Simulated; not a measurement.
# F6CoSn, r2SCAN +U: a self-consistent calculation at fixed positions

Program: an electronic-structure code (development build), plane waves with its own PAW datasets. The cell is strained, with displaced atoms. It was generated, and needn't be a real material.

## Input

Lengths are in Å, energies in eV and positions fractional. Keys for the starting density, mixing and convergence are left out.

```yaml
crystal:
  lattice:
    - [5.40972, -0.022102, -0.027933]
    - [-2.724001, 4.676507, 0.037173]
    - [-0.012135, -3.086417, 4.737601]
  atoms:
    - { symbol: F, position: [0.424601, 0.254613, 0.243705] }
    - { symbol: F, position: [0.062737, 0.434979, 0.270101] }
    - { symbol: F, position: [0.801388, 0.804553, 0.226467] }
    - { symbol: F, position: [0.615441, 0.785375, 0.76641] }
    - { symbol: F, position: [0.995489, 0.596988, 0.758091] }
    - { symbol: F, position: [0.190861, 0.158156, 0.772174] }
    - { symbol: Co, position: [0.492585, 0.977822, 0.487857] }
    - { symbol: Sn, position: [0.034061, 0.026532, 0.013922] }
kpoints:
  mp_grid: { grid: [4, 5, 4], shift: [0.0, 0.5, 0.0] }
magnetization:
  spin_polarized: true
scf:
  occupations: { method: fermi_dirac, width: 0.0127 }
hamiltonian:
  pseudopotentials: { kind: paw }
  xc: r2scan
  hubbard: { projectors: atomic, sites: [{ species: Co, l: d, u_eff: 3.58 }] }
basis:
  ecutwfc: 500
```

## Result

- Free energy: -16027.8863 eV per cell, -2003.4858 eV per atom (its zero depends on the PAW datasets)
- Energy extrapolated to zero smearing: -16027.8863 eV per cell
- Valence electrons: 73
- k-points at the start of the run: 42
- Spin: collinear
- Total spin moment of the cell: about 3.0 μB

Electrons near each atom are the smooth valence density's integral over a sphere (radii in Å: F 0.96, Co 1.39, Sn 1.40). The spheres may overlap, only waves up to 11 Å⁻¹ are summed, and the values aren't ionic charges. The spin moments are the program's own, from other spheres that don't overlap.

| Atom | Electrons | Spin moment, μB |
|---|---|---|
| F 1 | 6.77 | 0.00 |
| F 2 | 6.76 | 0.01 |
| F 3 | 6.69 | 0.01 |
| F 4 | 6.71 | 0.01 |
| F 5 | 6.73 | 0.00 |
| F 6 | 6.80 | 0.00 |
| Co 7 | 15.15 | 2.80 |
| Sn 8 | 13.19 | 0.00 |

Eigenvalues of the Hubbard occupation matrices (spin up; spin down):

- Co 7 3d: 1.00 1.00 1.00 1.00 1.00; 0.01 0.05 0.06 1.00 1.00

Long-wave Fourier components of the smooth valence density, as the integral over the cell of the density times exp(-iG·r), in electrons:

| h k l | d, Å | Re | Im |
|---|---|---|---|
| 0 0 1 | 4.753 | -1.52 | -1.93 |
| 1 -1 0 | 4.479 | 5.46 | 0.45 |
| 1 0 0 | 4.427 | 2.07 | -3.62 |
| 0 1 -1 | 4.421 | 5.03 | -4.12 |
| 0 1 0 | 3.921 | 18.6 | 1.94 |
| 1 0 -1 | 3.910 | 20.3 | -2.61 |
| 1 -1 1 | 3.897 | 24.0 | -2.91 |
| 1 -1 -1 | 2.859 | 22.8 | -1.50 |
| 1 0 1 | 2.827 | 20.5 | 1.25 |
| 0 1 -2 | 2.819 | 21.7 | -0.22 |
| 1 -2 1 | 2.706 | 6.13 | 1.13 |
| 2 -1 0 | 2.705 | 6.06 | 0.14 |
| 1 1 -1 | 2.687 | 5.39 | -0.85 |
| 0 1 1 | 2.444 | -8.98 | -0.67 |

This state isn't known to be the ground state.
